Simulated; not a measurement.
# ZnSe, PBEsol: a self-consistent calculation at fixed positions

Program: an electronic-structure code (development build), plane waves with its own PAW datasets. The cell is a known structure type with other elements put in, then strained and with its atoms displaced. It was generated, and needn't be a real material.

## Input

Lengths are in Å, energies in eV and positions fractional. Keys for the starting density, mixing and convergence are left out.

```yaml
crystal:
  lattice:
    - [0.002166, 2.775063, 2.790521]
    - [2.803424, -0.009387, 2.802074]
    - [2.794201, 2.777393, -0.000164]
  atoms:
    - { symbol: Zn, position: [0.000143, 0.996931, 0.004362] }
    - { symbol: Se, position: [0.520644, 0.496202, 0.478626] }
kpoints:
  mp_grid: { grid: [6, 6, 6], shift: [0.0, 0.0, 0.0] }
magnetization:
  spin_polarized: false
scf:
  occupations: { method: methfessel_paxton, width: 0.013 }
  lower_state_search: "off"
hamiltonian:
  pseudopotentials: { kind: paw }
  xc: pbesol
basis:
  ecutwfc: 420
```

## Result

- Free energy: -8705.6901 eV per cell, -4352.8450 eV per atom (its zero depends on the PAW datasets)
- Energy extrapolated to zero smearing: -8705.6901 eV per cell
- Valence electrons: 28
- k-points at the start of the run: 112
- Spin: not polarised

Electrons near each atom are the smooth valence density's integral over a sphere (radii in Å: Zn 1.40, Se 1.40). The spheres may overlap, only waves up to 11 Å⁻¹ are summed, and the values aren't ionic charges.

| Atom | Electrons |
|---|---|
| Zn 1 | 10.84 |
| Se 2 | 14.87 |

Long-wave Fourier components of the smooth valence density, as its integral over the cell times exp(-iG·r), in electrons:

| h k l | d, Å | Re | Im |
|---|---|---|---|
| 0 1 0 | 3.235 | -2.70 | -0.10 |
| 0 0 1 | 3.221 | -2.59 | -1.78 |
| 1 1 1 | 3.221 | -2.69 | -0.41 |
| 1 0 0 | 3.217 | -2.59 | 1.48 |
| 0 1 1 | 2.798 | 18.3 | 1.55 |
| 1 1 0 | 2.796 | 18.3 | -0.94 |
| 1 0 1 | 2.781 | 18.3 | -0.18 |
| 1 2 1 | 1.982 | 14.0 | 0.47 |
| 0 1 -1 | 1.976 | 14.0 | -0.54 |
| 1 -1 0 | 1.975 | 13.9 | -1.29 |
| 1 0 -1 | 1.974 | 13.7 | -1.82 |
| 1 1 2 | 1.970 | 13.9 | 1.00 |
| 2 1 1 | 1.968 | 13.9 | -0.83 |
| 0 2 1 | 1.690 | -0.81 | -1.09 |

This state isn't known to be the ground state.
